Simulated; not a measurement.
# YbH2, a composed functional: a self-consistent calculation at fixed positions

Program: an electronic-structure code (development build), plane waves with its own PAW datasets. The system is an isolated atom, molecule or cluster in a periodic box.

## Input

Lengths are in Å, energies in eV and positions fractional. Keys for the starting density, mixing and convergence are left out.

```yaml
crystal:
  lattice:
    - [11.996758, 0.0, 0.0]
    - [0.0, 13.960826, 0.0]
    - [0.0, 0.0, 14.063205]
  atoms:
    - { symbol: Yb, position: [0.498810895, 0.503375718, 0.500234078], spin: 1 }
    - { symbol: H, position: [0.457970855, 0.606458402, 0.609323347] }
    - { symbol: H, position: [0.542029145, 0.393541598, 0.390676653] }
kpoints:
  mp_grid: { grid: [1, 1, 1], shift: [0.0, 0.0, 0.0] }
magnetization:
  spin_polarized: true
scf:
  occupations: { method: fermi_dirac }
hamiltonian:
  pseudopotentials: { kind: paw }
  xc: { exchange: rpbe, correlation: pbe }
basis:
  ecutwfc: 420
```

## Result

- Free energy: -13836.8410 eV per cell, -4612.2803 eV per atom (its zero depends on the PAW datasets)
- Energy extrapolated to zero smearing: -13836.8167 eV per cell
- Valence electrons: 26
- k-points at the start of the run: 1
- Spin: collinear, with every site's spin moment under 0.01 μB

Electrons near each atom are the smooth valence density's integral over a sphere (radii in Å: Yb 1.40, H 0.66). The spheres may overlap, only waves up to 11 Å⁻¹ are summed, and the values aren't ionic charges.

| Atom | Electrons |
|---|---|
| Yb 1 | 21.94 |
| H 2 | 0.61 |
| H 3 | 0.59 |

Long-wave Fourier components of the smooth valence density, as its integral over the cell times exp(-iG·r), in electrons:

| h k l | d, Å | Re | Im |
|---|---|---|---|
| 0 0 1 | 14.063 | -24.8 | 0.03 |
| 0 1 0 | 13.961 | -24.8 | 0.47 |
| 1 0 0 | 11.997 | -25.2 | -0.17 |
| 0 1 1 | 9.908 | 22.7 | -0.50 |
| 0 1 -1 | 9.908 | 25.0 | -0.44 |
| 1 0 1 | 9.127 | 24.6 | 0.13 |
| 1 0 -1 | 9.127 | 23.6 | 0.20 |
| 1 1 0 | 9.099 | 24.6 | -0.30 |
| 1 -1 0 | 9.099 | 23.7 | 0.63 |
| 1 1 1 | 7.639 | -22.9 | 0.33 |
| 1 1 -1 | 7.639 | -24.3 | 0.26 |
| 1 -1 1 | 7.639 | -24.3 | -0.59 |
| 1 -1 -1 | 7.639 | -21.4 | -0.65 |
| 0 0 2 | 7.032 | 21.9 | -0.06 |

This state isn't known to be the ground state.
